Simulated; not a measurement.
# Rb2F6Sn, PBE0: a self-consistent calculation at fixed positions

Program: an electronic-structure code (development build), plane waves with its own PAW datasets. The cell is a known structure type with other elements put in, then strained and with its atoms displaced. It was generated, and needn't be a real material.

## Input

Lengths are in Å, energies in eV and positions fractional. Keys for the starting density, mixing and convergence are left out.

```yaml
crystal:
  lattice:
    - [5.782879, -0.235181, -0.104088]
    - [-3.095112, 5.301198, 0.018034]
    - [-0.085667, -0.032321, 4.871035]
  atoms:
    - { symbol: Rb, position: [0.289121, 0.660169, 0.715239] }
    - { symbol: Rb, position: [0.659568, 0.306096, 0.276002] }
    - { symbol: F, position: [0.102459, 0.838258, 0.185874] }
    - { symbol: F, position: [0.107907, 0.268867, 0.248909] }
    - { symbol: F, position: [0.70072, 0.87099, 0.214151] }
    - { symbol: F, position: [0.817877, 0.131375, 0.740044] }
    - { symbol: F, position: [0.320951, 0.119287, 0.784599] }
    - { symbol: F, position: [0.82631, 0.677043, 0.78598] }
    - { symbol: Sn, position: [0.022843, 0.996632, 0.961547] }
kpoints:
  mp_grid: { grid: [2, 2, 2], shift: [0, 0, 0] }
magnetization:
  spin_polarized: false
scf:
  occupations: { method: fermi_dirac, width: 0.0526 }
hamiltonian:
  pseudopotentials: { kind: paw }
  xc: pbe0
basis:
  ecutwfc: 420
```

## Result

The hybrid ran on the mesh above. Its free energy and density were then corrected to a 4×4×4 mesh, by adding the change that a PBE run showed between the two meshes.

- Free energy: -17421.0651 eV per cell, -1935.6739 eV per atom (its zero depends on the PAW datasets)
- Valence electrons: 74
- k-points at the start of the run: 8
- Spin: not polarised

Electrons near each atom are the smooth valence density's integral over a sphere (radii in Å: Rb 1.40, F 0.96, Sn 1.40). The spheres may overlap, only waves up to 11 Å⁻¹ are summed, and the values aren't ionic charges.

| Atom | Electrons |
|---|---|
| Rb 1 | 7.47 |
| Rb 2 | 7.47 |
| F 3 | 6.99 |
| F 4 | 6.76 |
| F 5 | 6.77 |
| F 6 | 6.75 |
| F 7 | 6.91 |
| F 8 | 6.84 |
| Sn 9 | 14.36 |

Long-wave Fourier components of the smooth valence density, as its integral over the cell times exp(-iG·r), in electrons:

| h k l | d, Å | Re | Im |
|---|---|---|---|
| 1 -1 0 | 5.217 | 11.6 | -2.83 |
| 0 1 0 | 5.171 | 18.7 | 0.06 |
| 1 0 0 | 4.873 | 16.7 | 1.87 |
| 0 0 1 | 4.868 | 14.4 | 2.70 |
| 1 -1 -1 | 3.605 | 9.44 | -4.44 |
| 0 1 -1 | 3.572 | 14.7 | 2.83 |
| 0 1 1 | 3.518 | 9.08 | 4.31 |
| 1 -1 1 | 3.516 | 13.9 | -6.27 |
| 1 0 -1 | 3.511 | 8.34 | -0.37 |
| 1 0 1 | 3.380 | 12.6 | -2.33 |
| 1 -2 0 | 3.069 | 5.75 | -2.46 |
| 2 -1 0 | 2.883 | 5.53 | -0.21 |
| 1 1 0 | 2.859 | 6.24 | 1.49 |
| 2 -2 0 | 2.609 | -13.6 | -4.10 |

This state isn't known to be the ground state.
